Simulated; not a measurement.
# Ni3LaB, LDA with spin-orbit coupling: a self-consistent calculation at fixed positions

Program: an electronic-structure code (development build), plane waves with its own PAW datasets. The cell is a known structure type with other elements put in, then strained and with its atoms displaced. It was generated, and needn't be a real material.

## Input

Lengths are in Å, energies in eV and positions fractional. Keys for the starting density, mixing and convergence are left out.

```yaml
crystal:
  lattice:
    - [4.020548, -0.026816, 0.003546]
    - [-0.026816, 4.098246, 0.029237]
    - [0.003546, 0.029237, 4.078384]
  atoms:
    - { symbol: Ni, position: [0.967602, 0.474651, 0.501528] }
    - { symbol: Ni, position: [0.497652, 0.015623, 0.530262] }
    - { symbol: Ni, position: [0.496669, 0.468087, 0.026033] }
    - { symbol: La, position: [0.979281, 0.008952, 0.000662] }
    - { symbol: B, position: [0.506302, 0.514623, 0.474918] }
kpoints:
  mp_grid: { grid: [5, 5, 5], shift: [0.5, 0.0, 0.0] }
magnetization:
  noncollinear: true
  spin_orbit: true
scf:
  occupations: { method: fermi_dirac }
hamiltonian:
  pseudopotentials: { kind: paw_fr }
  xc: lda
basis:
  ecutwfc: 420
```

## Result

- Free energy: -23553.1023 eV per cell, -4710.6205 eV per atom (its zero depends on the PAW datasets)
- Energy extrapolated to zero smearing: -23553.0267 eV per cell
- Valence electrons: 68
- k-points at the start of the run: 63
- Spin: spinor wavefunctions, with every site's spin moment under 0.01 μB

Electrons near each atom are the smooth valence density's integral over a sphere (radii in Å: Ni 1.38, La 1.40, B 1.15). The spheres may overlap, only waves up to 11 Å⁻¹ are summed, and the values aren't ionic charges.

| Atom | Electrons |
|---|---|
| Ni 1 | 17.98 |
| Ni 2 | 17.90 |
| Ni 3 | 17.98 |
| La 4 | 8.40 |
| B 5 | 3.28 |

Long-wave Fourier components of the smooth valence density, as its integral over the cell times exp(-iG·r), in electrons:

| h k l | d, Å | Re | Im |
|---|---|---|---|
| 0 1 0 | 4.098 | -10.7 | -7.19 |
| 0 0 1 | 4.078 | -11.1 | 0.19 |
| 1 0 0 | 4.020 | -11.5 | 3.44 |
| 0 1 1 | 2.912 | -7.90 | 5.22 |
| 1 -1 0 | 2.889 | -8.51 | -3.74 |
| 0 1 -1 | 2.870 | -7.64 | -4.31 |
| 1 0 1 | 2.866 | -8.20 | -2.38 |
| 1 0 -1 | 2.860 | -8.15 | -2.37 |
| 1 1 0 | 2.851 | -7.77 | -0.62 |
| 1 -1 -1 | 2.367 | 36.6 | 4.60 |
| 1 1 1 | 2.349 | 35.8 | 1.72 |
| 1 -1 1 | 2.348 | 36.2 | -4.24 |
| 1 1 -1 | 2.324 | 35.0 | 10.4 |
| 0 2 0 | 2.049 | 32.4 | 5.14 |

This state isn't known to be the ground state.
